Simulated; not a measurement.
# Cs2PdCl4, r2SCAN with spin-orbit coupling: a self-consistent calculation at fixed positions

Program: an electronic-structure code (development build), plane waves with its own PAW datasets. The cell matches entry 1532216 of the Crystallography Open Database, at 1.017 times its volume per atom.

## Input

Lengths are in Å, energies in eV and positions fractional. Keys for the starting density, mixing and convergence are left out.

```yaml
crystal:
  lattice:
    - [7.456772, 0.0, 0.0]
    - [0.0, 7.456772, 0.0]
    - [0.0, 0.0, 4.705052]
  atoms:
    - { symbol: Cs, position: [0.0, 0.5, 0.5] }
    - { symbol: Cs, position: [0.5, 0.0, 0.5] }
    - { symbol: Pd, position: [0.0, 0.0, 0.0], spin: 1, spin_axis: [0.0, 0.0, 1.0] }
    - { symbol: Cl, position: [0.221, 0.221, 0.0] }
    - { symbol: Cl, position: [0.779, 0.221, 0.0] }
    - { symbol: Cl, position: [0.779, 0.779, 0.0] }
    - { symbol: Cl, position: [0.221, 0.779, 0.0] }
kpoints:
  mp_grid: { grid: [3, 3, 4], shift: [0.5, 0.5, 0.0] }
magnetization:
  noncollinear: true
  spin_orbit: true
scf:
  occupations: { method: fermi_dirac, width: 0.057 }
hamiltonian:
  pseudopotentials: { kind: paw_fr }
  xc: r2scan
basis:
  ecutwfc: 500
```

## Result

- Free energy: -22668.8643 eV per cell, -3238.4092 eV per atom (its zero depends on the PAW datasets)
- Energy extrapolated to zero smearing: -22668.8643 eV per cell
- Valence electrons: 64
- k-points at the start of the run: 9
- Spin: spinor wavefunctions, with every site's spin moment under 0.01 μB

Electrons near each atom are the smooth valence density's integral over a sphere (radii in Å: Cs 1.40, Pd 1.40, Cl 1.28). The spheres may overlap, only waves up to 11 Å⁻¹ are summed, and the values aren't ionic charges.

| Atom | Electrons |
|---|---|
| Cs 1 | 6.69 |
| Cs 2 | 6.69 |
| Pd 3 | 17.33 |
| Cl 4 | 6.25 |
| Cl 5 | 6.25 |
| Cl 6 | 6.25 |
| Cl 7 | 6.25 |

Long-wave Fourier components of the smooth valence density, as its integral over the cell times exp(-iG·r), in electrons:

| h k l | d, Å | Re | Im |
|---|---|---|---|
| 0 1 0 | 7.457 | 21.2 | 0.00 |
| 1 0 0 | 7.457 | 21.2 | 0.00 |
| 1 1 0 | 5.273 | 3.97 | 0.00 |
| 1 -1 0 | 5.273 | 3.97 | 0.00 |
| 0 0 1 | 4.705 | 25.3 | 0.00 |
| 0 1 1 | 3.979 | 17.2 | 0.00 |
| 0 1 -1 | 3.979 | 17.2 | 0.00 |
| 1 0 1 | 3.979 | 17.2 | 0.00 |
| 1 0 -1 | 3.979 | 17.2 | 0.00 |
| 0 2 0 | 3.728 | 4.94 | 0.00 |
| 2 0 0 | 3.728 | 4.94 | 0.00 |
| 1 1 1 | 3.511 | 21.2 | 0.00 |
| 1 1 -1 | 3.511 | 21.2 | 0.00 |
| 1 -1 1 | 3.511 | 21.2 | 0.00 |

This state isn't known to be the ground state.
